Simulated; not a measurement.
# BaO, r2SCAN: a self-consistent calculation at fixed positions

Program: an electronic-structure code (development build), plane waves with its own PAW datasets. The cell is a crystal's, with a point defect. It was generated, and needn't be a real material.

## Input

Lengths are in Å, energies in eV and positions fractional. Keys for the starting density, mixing and convergence are left out.

```yaml
crystal:
  lattice:
    - [0.069985, 3.787492, -0.061413]
    - [3.764, 0.069985, 0.001439]
    - [1.915704, 1.983734, -3.519682]
  atoms:
    - { symbol: Ba, position: [0.021122, 0.00652, 0.992949] }
    - { symbol: O, position: [0.382083, 0.40423, 0.203082] }
kpoints:
  mp_grid: { grid: [6, 5, 5], shift: [0.0, 0.0, 0.0] }
magnetization:
  spin_polarized: false
scf:
  occupations: { method: tetrahedron }
  lower_state_search: "off"
hamiltonian:
  pseudopotentials: { kind: paw }
  xc: r2scan
basis:
  ecutwfc: 500
```

## Result

- Free energy: -6535.7534 eV per cell, -3267.8767 eV per atom (its zero depends on the PAW datasets)
- Valence electrons: 16
- k-points at the start of the run: 76
- Spin: not polarised

Electrons near each atom are the smooth valence density's integral over a sphere (radii in Å: Ba 1.40, O 0.95). The spheres may overlap, only waves up to 11 Å⁻¹ are summed, and the values aren't ionic charges.

| Atom | Electrons |
|---|---|
| Ba 1 | 7.38 |
| O 2 | 5.58 |

Long-wave Fourier components of the smooth valence density, as its integral over the cell times exp(-iG·r), in electrons:

| h k l | d, Å | Re | Im |
|---|---|---|---|
| 0 0 1 | 3.488 | 5.92 | -4.72 |
| 1 0 1 | 3.372 | -0.13 | 2.21 |
| 0 1 0 | 3.314 | 0.00 | -2.99 |
| 0 1 1 | 3.309 | 0.22 | 3.12 |
| 1 0 0 | 3.283 | 0.37 | -3.86 |
| 1 1 1 | 2.719 | 7.10 | -0.08 |
| 1 -1 0 | 2.620 | 6.69 | 0.34 |
| 1 1 2 | 2.167 | 2.60 | -3.18 |
| 1 1 0 | 2.122 | 2.00 | 2.88 |
| 1 -1 1 | 2.119 | 2.66 | -2.93 |
| 1 -1 -1 | 2.072 | 1.64 | 2.90 |
| 1 0 2 | 2.010 | 1.70 | 2.84 |
| 0 1 -1 | 1.980 | 1.77 | -2.84 |
| 0 1 2 | 1.977 | 1.96 | 2.73 |

This state isn't known to be the ground state.
